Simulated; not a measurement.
# HoBaFe2O5, PBE: a self-consistent calculation at fixed positions

Program: an electronic-structure code (development build), plane waves with its own PAW datasets. The cell is strained, with displaced atoms. It was generated, and needn't be a real material.

## Input

Lengths are in Å, energies in eV and positions fractional. Keys for the starting density, mixing and convergence are left out.

```yaml
crystal:
  lattice:
    - [3.929062, 0.006428, 0.027363]
    - [0.006405, 3.870394, 0.009963]
    - [0.052612, 0.019227, 7.564742]
  atoms:
    - { symbol: Ho, position: [0.993921, 0.023958, 0.521634] }
    - { symbol: Ba, position: [0.061752, 0.960636, 0.985642] }
    - { symbol: Fe, position: [0.511347, 0.526922, 0.242753] }
    - { symbol: Fe, position: [0.481294, 0.498234, 0.746319] }
    - { symbol: O, position: [0.506112, 0.504139, 0.007499] }
    - { symbol: O, position: [0.467865, 0.961966, 0.325363] }
    - { symbol: O, position: [0.424653, 0.957113, 0.681243] }
    - { symbol: O, position: [0.003921, 0.520966, 0.321925] }
    - { symbol: O, position: [0.042558, 0.495268, 0.688657] }
kpoints:
  mp_grid: { grid: [5, 5, 3], shift: [0.0, 0.5, 0.0] }
magnetization:
  spin_polarized: false
scf:
  occupations: { method: fermi_dirac }
  lower_state_search: "off"
hamiltonian:
  pseudopotentials: { kind: paw }
  xc: pbe
basis:
  ecutwfc: 420
```

## Result

- Free energy: -29067.8348 eV per cell, -3229.7594 eV per atom (its zero depends on the PAW datasets)
- Energy extrapolated to zero smearing: -29067.3965 eV per cell
- Valence electrons: 93
- k-points at the start of the run: 38
- Spin: not polarised

Electrons near each atom are the smooth valence density's integral over a sphere (radii in Å: Ho 1.40, Ba 1.40, Fe 1.40, O 0.95). The spheres may overlap, only waves up to 11 Å⁻¹ are summed, and the values aren't ionic charges.

| Atom | Electrons |
|---|---|
| Ho 1 | 19.11 |
| Ba 2 | 7.47 |
| Fe 3 | 16.49 |
| Fe 4 | 16.50 |
| O 5 | 5.72 |
| O 6 | 5.64 |
| O 7 | 5.73 |
| O 8 | 5.60 |
| O 9 | 5.73 |

Long-wave Fourier components of the smooth valence density, as its integral over the cell times exp(-iG·r), in electrons:

| h k l | d, Å | Re | Im |
|---|---|---|---|
| 0 0 1 | 7.564 | -14.6 | 3.33 |
| 1 0 0 | 3.929 | -9.58 | -6.61 |
| 0 1 0 | 3.870 | -10.3 | 4.12 |
| 0 0 2 | 3.782 | -13.5 | -4.77 |
| 1 0 1 | 3.506 | -11.1 | 2.78 |
| 1 0 -1 | 3.467 | -20.4 | -2.94 |
| 0 1 1 | 3.453 | -12.7 | 4.48 |
| 0 1 -1 | 3.438 | -18.6 | -0.04 |
| 1 1 0 | 2.762 | 25.8 | -6.36 |
| 1 -1 0 | 2.753 | 24.0 | 2.96 |
| 1 0 2 | 2.744 | 30.3 | 1.63 |
| 0 1 2 | 2.712 | 31.4 | -5.40 |
| 1 0 -2 | 2.706 | 32.1 | 3.77 |
| 0 1 -2 | 2.698 | 33.1 | -3.13 |

This state isn't known to be the ground state.
